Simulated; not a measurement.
# Ba4Ge2Ga2N2, a composed functional: a self-consistent calculation at fixed positions

Program: an electronic-structure code (development build), plane waves with its own PAW datasets. The cell is strained, with displaced atoms. It was generated, and needn't be a real material.

## Input

Lengths are in Å, energies in eV and positions fractional. Keys for the starting density, mixing and convergence are left out.

```yaml
crystal:
  lattice:
    - [7.425214, 0.011196, 0.055432]
    - [0.006502, 4.292825, -0.010049]
    - [-3.018182, -0.025689, 8.791364]
  atoms:
    - { symbol: Ba, position: [0.822256, 0.240233, 0.039213] }
    - { symbol: Ba, position: [0.203162, 0.749349, 0.952194] }
    - { symbol: Ba, position: [0.81188, 0.250384, 0.609401] }
    - { symbol: Ba, position: [0.190844, 0.773327, 0.396105] }
    - { symbol: Ge, position: [0.32288, 0.255981, 0.697954] }
    - { symbol: Ge, position: [0.654437, 0.755862, 0.302079] }
    - { symbol: Ga, position: [0.458838, 0.229397, 0.241138] }
    - { symbol: Ga, position: [0.534795, 0.777169, 0.758964] }
    - { symbol: "N", position: [0.17444, 0.253831, 0.165359] }
    - { symbol: "N", position: [0.806906, 0.797945, 0.819813] }
kpoints:
  mp_grid: { grid: [2, 3, 1], shift: [0, 0, 0] }
magnetization:
  spin_polarized: false
scf:
  occupations: { method: fermi_dirac }
hamiltonian:
  pseudopotentials: { kind: paw }
  xc:
    exchange: pbe
    correlation: pbe
    exx: [{ coeff: 0.231, omega: 0.558 }, { coeff: 0.083 }]
basis:
  ecutwfc: 420
```

## Result

The hybrid ran on the mesh above. Its free energy and density were then corrected to a 3×4×2 mesh, by adding the change that a PBE run showed between the two meshes.

- Free energy: -40745.8138 eV per cell, -4074.5814 eV per atom (its zero depends on the PAW datasets)
- Valence electrons: 104
- k-points at the start of the run: 4
- Spin: not polarised

Electrons near each atom are the smooth valence density's integral over a sphere (radii in Å: Ba 1.40, Ge 1.40, Ga 1.40, N 1.02). The spheres may overlap, only waves up to 11 Å⁻¹ are summed, and the values aren't ionic charges.

| Atom | Electrons |
|---|---|
| Ba 1 | 7.42 |
| Ba 2 | 7.36 |
| Ba 3 | 7.36 |
| Ba 4 | 7.35 |
| Ge 5 | 12.88 |
| Ge 6 | 12.88 |
| Ga 7 | 12.14 |
| Ga 8 | 12.20 |
| N 9 | 4.69 |
| N 10 | 4.72 |

Long-wave Fourier components of the smooth valence density, as its integral over the cell times exp(-iG·r), in electrons:

| h k l | d, Å | Re | Im |
|---|---|---|---|
| 0 0 1 | 8.814 | 0.47 | 0.89 |
| 1 0 0 | 7.041 | -21.0 | -1.68 |
| 1 0 -1 | 6.621 | 3.00 | -1.12 |
| 1 0 1 | 4.807 | 8.30 | 0.83 |
| 1 0 -2 | 4.420 | 36.1 | 1.89 |
| 0 0 2 | 4.407 | -32.3 | -0.03 |
| 0 1 0 | 4.293 | 5.49 | -0.36 |
| 0 1 -1 | 3.867 | 3.21 | -0.88 |
| 0 1 1 | 3.852 | -2.50 | -0.26 |
| 2 0 -1 | 3.699 | 17.1 | 4.47 |
| 1 1 0 | 3.667 | -15.4 | -1.05 |
| 1 -1 0 | 3.663 | 11.0 | 4.23 |
| 1 1 -1 | 3.610 | -1.26 | 0.36 |
| 1 -1 -1 | 3.594 | 5.08 | 1.32 |

This state isn't known to be the ground state.
